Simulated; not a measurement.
# HgAs2O5Si, PBE: a self-consistent calculation at fixed positions

Program: an electronic-structure code (development build), plane waves with its own PAW datasets. The cell is a crystal's, with a point defect. It was generated, and needn't be a real material.

## Input

Lengths are in Å, energies in eV and positions fractional. Keys for the starting density, mixing and convergence are left out.

```yaml
crystal:
  lattice:
    - [4.924371, -0.012632, -0.025753]
    - [-2.473125, 4.40932, 0.127202]
    - [-0.026471, 0.135689, 5.335939]
  atoms:
    - { symbol: Hg, position: [0.996326, 0.013196, 0.990316] }
    - { symbol: As, position: [0.334961, 0.645025, 0.514929] }
    - { symbol: As, position: [0.643709, 0.336135, 0.521063] }
    - { symbol: O, position: [0.386408, 0.015279, 0.283314] }
    - { symbol: O, position: [0.999193, 0.375244, 0.297544] }
    - { symbol: O, position: [0.636248, 0.608546, 0.309424] }
    - { symbol: O, position: [0.99075, 0.624888, 0.705586] }
    - { symbol: Si, position: [0.616029, 0.986317, 0.708302] }
    - { symbol: O, position: [0.360657, 0.360905, 0.712458] }
kpoints:
  mp_grid: { grid: [4, 4, 4], shift: [0.0, 0.5, 0.5] }
magnetization:
  spin_polarized: false
scf:
  occupations: { method: fermi_dirac, width: 0.0116 }
  lower_state_search: "off"
hamiltonian:
  pseudopotentials: { kind: paw }
  xc: pbe
total_charge: 1
basis:
  ecutwfc: 420
```

## Result

- Free energy: -26995.5973 eV per cell, -2999.5108 eV per atom (its zero depends on the PAW datasets)
- Energy extrapolated to zero smearing: -26995.5972 eV per cell
- Valence electrons: 83
- k-points at the start of the run: 32
- Spin: not polarised

Electrons near each atom are the smooth valence density's integral over a sphere (radii in Å: Hg 1.40, As 1.40, O 0.95, Si 1.40). The spheres may overlap, only waves up to 11 Å⁻¹ are summed, and the values aren't ionic charges.

| Atom | Electrons |
|---|---|
| Hg 1 | 18.39 |
| As 2 | 15.48 |
| As 3 | 15.91 |
| O 4 | 5.51 |
| O 5 | 5.52 |
| O 6 | 5.70 |
| O 7 | 5.62 |
| Si 8 | 4.40 |
| O 9 | 5.81 |

Long-wave Fourier components of the smooth valence density, as its integral over the cell times exp(-iG·r), in electrons:

| h k l | d, Å | Re | Im |
|---|---|---|---|
| 0 0 1 | 5.330 | -16.7 | 1.19 |
| 0 1 0 | 4.399 | -5.37 | -3.11 |
| 1 -1 0 | 4.305 | 5.00 | -1.80 |
| 1 0 0 | 4.288 | 0.41 | -2.21 |
| 0 1 1 | 3.482 | 28.0 | -3.97 |
| 1 -1 -1 | 3.406 | 19.5 | -0.44 |
| 1 0 1 | 3.368 | 28.0 | 3.08 |
| 1 0 -1 | 3.315 | 22.9 | -0.84 |
| 0 1 -1 | 3.310 | 27.5 | 2.77 |
| 1 -1 1 | 3.295 | 22.5 | 4.93 |
| 0 0 2 | 2.665 | 11.2 | -0.60 |
| 1 -2 0 | 2.525 | 18.6 | -0.41 |
| 1 1 0 | 2.514 | 18.2 | -0.47 |
| 2 -1 0 | 2.462 | 17.7 | 5.60 |

This state isn't known to be the ground state.
